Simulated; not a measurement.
# Ga4Ni2Y2, r2SCAN: a self-consistent calculation at fixed positions

Program: an electronic-structure code (development build), plane waves with its own PAW datasets. The cell matches entry 1523101 of the Crystallography Open Database, at 0.996 times its volume per atom.

## Input

Lengths are in Å, energies in eV and positions fractional. Keys for the starting density, mixing and convergence are left out.

```yaml
crystal:
  lattice:
    - [4.125372, 0.0, 0.0]
    - [2.062686, -5.018154, 0.0]
    - [0.0, 0.0, -6.610981]
  atoms:
    - { symbol: Ga, position: [0.356, 0.288, 0.944] }
    - { symbol: Ga, position: [0.644, 0.712, 0.444] }
    - { symbol: Ga, position: [0.644, 0.712, 0.056] }
    - { symbol: Ga, position: [0.356, 0.288, 0.556] }
    - { symbol: Ni, position: [0.791, 0.418, 0.75] }
    - { symbol: Ni, position: [0.209, 0.582, 0.25] }
    - { symbol: "Y", position: [0.072, 0.856, 0.75] }
    - { symbol: "Y", position: [0.928, 0.144, 0.25] }
kpoints:
  mp_grid: { grid: [5, 4, 3], shift: [0.0, 0.5, 0.0] }
magnetization:
  spin_polarized: false
scf:
  occupations: { method: fermi_dirac }
  lower_state_search: "off"
hamiltonian:
  pseudopotentials: { kind: paw }
  xc: r2scan
basis:
  ecutwfc: 500
```

## Result

- Free energy: -34576.7184 eV per cell, -4322.0898 eV per atom (its zero depends on the PAW datasets)
- Energy extrapolated to zero smearing: -34576.6601 eV per cell
- Valence electrons: 110
- k-points at the start of the run: 20
- Spin: not polarised

Electrons near each atom are the smooth valence density's integral over a sphere (radii in Å: Ga 1.40, Ni 1.38, Y 1.40). The spheres may overlap, only waves up to 11 Å⁻¹ are summed, and the values aren't ionic charges.

| Atom | Electrons |
|---|---|
| Ga 1 | 12.29 |
| Ga 2 | 12.29 |
| Ga 3 | 12.29 |
| Ga 4 | 12.29 |
| Ni 5 | 17.86 |
| Ni 6 | 17.86 |
| Y 7 | 8.92 |
| Y 8 | 8.92 |

Long-wave Fourier components of the smooth valence density, as its integral over the cell times exp(-iG·r), in electrons:

| h k l | d, Å | Re | Im |
|---|---|---|---|
| 0 1 0 | 5.018 | -28.8 | 0.00 |
| 0 1 1 | 3.997 | 18.1 | 0.00 |
| 0 1 -1 | 3.997 | -18.1 | 0.00 |
| 1 0 0 | 3.816 | -5.66 | 0.00 |
| 1 1 0 | 3.816 | -5.65 | 0.00 |
| 0 0 2 | 3.305 | -11.0 | 0.00 |
| 1 0 1 | 3.305 | -12.2 | 0.00 |
| 1 0 -1 | 3.305 | 12.2 | 0.00 |
| 1 1 1 | 3.305 | 12.2 | 0.00 |
| 1 1 -1 | 3.305 | -12.2 | 0.00 |
| 0 1 2 | 2.760 | 10.7 | 0.00 |
| 0 1 -2 | 2.760 | 10.7 | 0.00 |
| 1 2 0 | 2.598 | 14.7 | 0.00 |
| 1 -1 0 | 2.598 | 14.6 | 0.00 |

This state isn't known to be the ground state.
